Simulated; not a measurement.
# MoB2, a composed functional: a self-consistent calculation at fixed positions

Program: an electronic-structure code (development build), plane waves with its own PAW datasets. The cell matches entry 1510763 of the Crystallography Open Database, at 1.022 times its volume per atom.

## Input

Lengths are in Å, energies in eV and positions fractional. Keys for the starting density, mixing and convergence are left out.

```yaml
crystal:
  lattice:
    - [3.06117213, 0.0, 0.0]
    - [-1.53058606, 2.65105162, 0.0]
    - [0.0, 0.0, 3.07728886]
  atoms:
    - { symbol: Mo, position: [0.0, 0.0, 0.0], spin: 2.0 }
    - { symbol: B, position: [0.3333, 0.6667, 0.5] }
    - { symbol: B, position: [0.6666, 0.3333, 0.5] }
kpoints:
  mp_grid: { grid: [4, 4, 4], shift: [0, 0, 0] }
magnetization:
  spin_polarized: true
scf:
  occupations: { method: fermi_dirac }
hamiltonian:
  pseudopotentials: { kind: paw }
  xc:
    exchange: pbe
    correlation: pbe
    exx: { coeff: 0.292, omega: 0.133 }
basis:
  ecutwfc: 420
```

## Result

The hybrid ran on the mesh above. Its free energy and density were then corrected to a 7×7×6 mesh, by adding the change that a PBE run showed between the two meshes.

- Free energy: -5271.1433 eV per cell, -1757.0478 eV per atom (its zero depends on the PAW datasets)
- Valence electrons: 20
- k-points at the start of the run: 21
- Spin: collinear
- Total spin moment of the cell: about -0.2 μB

Electrons near each atom are the smooth valence density's integral over a sphere (radii in Å: Mo 1.40, B 1.15). The spheres may overlap, only waves up to 11 Å⁻¹ are summed, and the values aren't ionic charges. The spin moments are the program's own, from other spheres that don't overlap.

| Atom | Electrons | Spin moment, μB |
|---|---|---|
| Mo 1 | 13.25 | -0.07 |
| B 2 | 3.57 | -0.02 |
| B 3 | 3.57 | -0.02 |

Long-wave Fourier components of the smooth valence density, as its integral over the cell times exp(-iG·r), in electrons:

| h k l | d, Å | Re | Im |
|---|---|---|---|
| 0 0 1 | 3.077 | 5.04 | 0.00 |
| 1 -1 0 | 2.651 | 5.54 | 0.00 |
| 1 0 0 | 2.651 | 5.54 | 0.00 |
| 0 1 0 | 2.651 | 5.54 | 0.00 |
| 1 -1 1 | 2.009 | 4.88 | 0.00 |
| 1 -1 -1 | 2.009 | 4.88 | 0.00 |
| 1 0 1 | 2.009 | 4.88 | 0.00 |
| 1 0 -1 | 2.009 | 4.88 | 0.00 |
| 0 1 1 | 2.009 | 4.88 | 0.00 |
| 0 1 -1 | 2.009 | 4.88 | 0.00 |
| 0 0 2 | 1.539 | 2.50 | 0.00 |
| 2 -1 0 | 1.531 | 2.40 | 0.00 |
| 1 1 0 | 1.531 | 2.40 | 0.00 |
| 1 -2 0 | 1.531 | 2.40 | 0.00 |

This state isn't known to be the ground state.
